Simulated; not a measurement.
# Ti2Ge2Nb2, HSE06: a self-consistent calculation at fixed positions

Program: an electronic-structure code (development build), plane waves with its own PAW datasets. The cell is a known structure type with other elements put in, then strained and with its atoms displaced. It was generated, and needn't be a real material.

## Input

Lengths are in Å, energies in eV and positions fractional. Keys for the starting density, mixing and convergence are left out.

```yaml
crystal:
  lattice:
    - [3.910905, 0.124822, 0.033309]
    - [0.124822, 3.828304, -0.025754]
    - [0.063237, -0.048894, 7.292928]
  atoms:
    - { symbol: Ti, position: [0.718825, 0.246116, 0.993398] }
    - { symbol: Ti, position: [0.249105, 0.738762, 0.950256] }
    - { symbol: Ge, position: [0.279776, 0.203326, 0.211293] }
    - { symbol: Ge, position: [0.740645, 0.629644, 0.732455] }
    - { symbol: Nb, position: [0.269163, 0.302864, 0.679252] }
    - { symbol: Nb, position: [0.831647, 0.691456, 0.355101] }
kpoints:
  mp_grid: { grid: [3, 3, 2], shift: [0, 0, 0] }
magnetization:
  spin_polarized: false
scf:
  occupations: { method: methfessel_paxton, width: 0.0178 }
hamiltonian:
  pseudopotentials: { kind: paw }
  xc: hse06
basis:
  ecutwfc: 420
```

## Result

The hybrid ran on the mesh above. Its free energy and density were then corrected to a 5×5×3 mesh, by adding the change that a PBE run showed between the two meshes.

- Free energy: -22697.2034 eV per cell, -3782.8672 eV per atom (its zero depends on the PAW datasets)
- Valence electrons: 78
- k-points at the start of the run: 10
- Spin: not polarised

Electrons near each atom are the smooth valence density's integral over a sphere (radii in Å: Ti 1.40, Ge 1.40, Nb 1.40). The spheres may overlap, only waves up to 11 Å⁻¹ are summed, and the values aren't ionic charges.

| Atom | Electrons |
|---|---|
| Ti 1 | 11.21 |
| Ti 2 | 11.28 |
| Ge 3 | 13.25 |
| Ge 4 | 13.74 |
| Nb 5 | 11.46 |
| Nb 6 | 10.93 |

Long-wave Fourier components of the smooth valence density, as its integral over the cell times exp(-iG·r), in electrons:

| h k l | d, Å | Re | Im |
|---|---|---|---|
| 0 0 1 | 7.292 | 11.0 | 5.44 |
| 1 0 0 | 3.904 | -1.21 | -1.15 |
| 0 1 0 | 3.822 | -10.8 | -2.71 |
| 0 0 2 | 3.646 | -12.0 | -0.19 |
| 1 0 1 | 3.468 | -9.77 | -6.88 |
| 1 0 -1 | 3.417 | 1.95 | -1.56 |
| 0 1 -1 | 3.405 | 11.0 | 5.51 |
| 0 1 1 | 3.365 | -3.22 | -15.2 |
| 1 1 0 | 2.824 | -13.9 | -2.06 |
| 1 0 2 | 2.689 | -7.75 | 6.71 |
| 0 1 -2 | 2.657 | 20.5 | 2.84 |
| 1 -1 0 | 2.647 | 11.2 | -13.8 |
| 1 0 -2 | 2.641 | 8.44 | -1.51 |
| 1 1 1 | 2.635 | 20.3 | 5.47 |

This state isn't known to be the ground state.
